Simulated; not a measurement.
# Si4Ce2Be4, a composed functional: a self-consistent calculation at fixed positions

Program: an electronic-structure code (development build), plane waves with its own PAW datasets. The cell is a known structure type with other elements put in, then strained and with its atoms displaced. It was generated, and needn't be a real material.

## Input

Lengths are in Å, energies in eV and positions fractional. Keys for the starting density, mixing and convergence are left out.

```yaml
crystal:
  lattice:
    - [4.022468, -0.008599, 0.004874]
    - [-0.008599, 4.011805, 0.040907]
    - [0.012027, 0.100945, 9.96437]
  atoms:
    - { symbol: Si, position: [0.23574, 0.255454, 0.367506] }
    - { symbol: Si, position: [0.759199, 0.739626, 0.640842] }
    - { symbol: Ce, position: [0.281651, 0.291287, 0.755523] }
    - { symbol: Ce, position: [0.79527, 0.742754, 0.247036] }
    - { symbol: Be, position: [0.188666, 0.228425, 0.091987] }
    - { symbol: Be, position: [0.7522, 0.725167, 0.890548] }
    - { symbol: Si, position: [0.795731, 0.241415, 0.00156] }
    - { symbol: Si, position: [0.250389, 0.721845, 0.993557] }
    - { symbol: Be, position: [0.707316, 0.244791, 0.516004] }
    - { symbol: Be, position: [0.234298, 0.727275, 0.502521] }
kpoints:
  mp_grid: { grid: [5, 5, 2], shift: [0.0, 0.5, 0.0] }
magnetization:
  spin_polarized: false
scf:
  occupations: { method: fermi_dirac, width: 0.0996 }
  lower_state_search: standard
hamiltonian:
  pseudopotentials: { kind: paw }
  xc: { exchange: r2scan, correlation: pbe }
basis:
  ecutwfc: 500
```

## Result

- Free energy: -16109.6287 eV per cell, -1610.9629 eV per atom (its zero depends on the PAW datasets)
- Energy extrapolated to zero smearing: -16109.4660 eV per cell
- Valence electrons: 48
- k-points at the start of the run: 26
- Spin: not polarised

Electrons near each atom are the smooth valence density's integral over a sphere (radii in Å: Si 1.40, Ce 1.40, Be 1.31). The spheres may overlap, only waves up to 11 Å⁻¹ are summed, and the values aren't ionic charges.

| Atom | Electrons |
|---|---|
| Si 1 | 3.41 |
| Si 2 | 3.50 |
| Ce 3 | 9.37 |
| Ce 4 | 9.33 |
| Be 5 | 2.51 |
| Be 6 | 2.26 |
| Si 7 | 3.73 |
| Si 8 | 3.60 |
| Be 9 | 1.83 |
| Be 10 | 1.83 |

Long-wave Fourier components of the smooth valence density, as its integral over the cell times exp(-iG·r), in electrons:

| h k l | d, Å | Re | Im |
|---|---|---|---|
| 0 0 1 | 9.963 | 2.39 | 0.60 |
| 0 0 2 | 4.981 | -8.65 | 0.25 |
| 1 0 0 | 4.022 | 1.78 | -0.22 |
| 0 1 0 | 4.011 | -2.71 | 0.12 |
| 0 1 1 | 3.747 | 8.26 | -1.75 |
| 1 0 1 | 3.733 | 9.04 | -3.42 |
| 1 0 -1 | 3.727 | -7.32 | 3.25 |
| 0 1 -1 | 3.695 | -8.28 | 1.44 |
| 0 0 3 | 3.321 | 2.54 | 0.11 |
| 0 1 2 | 3.156 | 2.85 | -0.79 |
| 1 0 2 | 3.133 | 1.97 | -0.57 |
| 1 0 -2 | 3.126 | -2.02 | 0.04 |
| 0 1 -2 | 3.094 | -0.14 | -0.22 |
| 1 -1 0 | 2.846 | 7.96 | -0.56 |

This state isn't known to be the ground state.
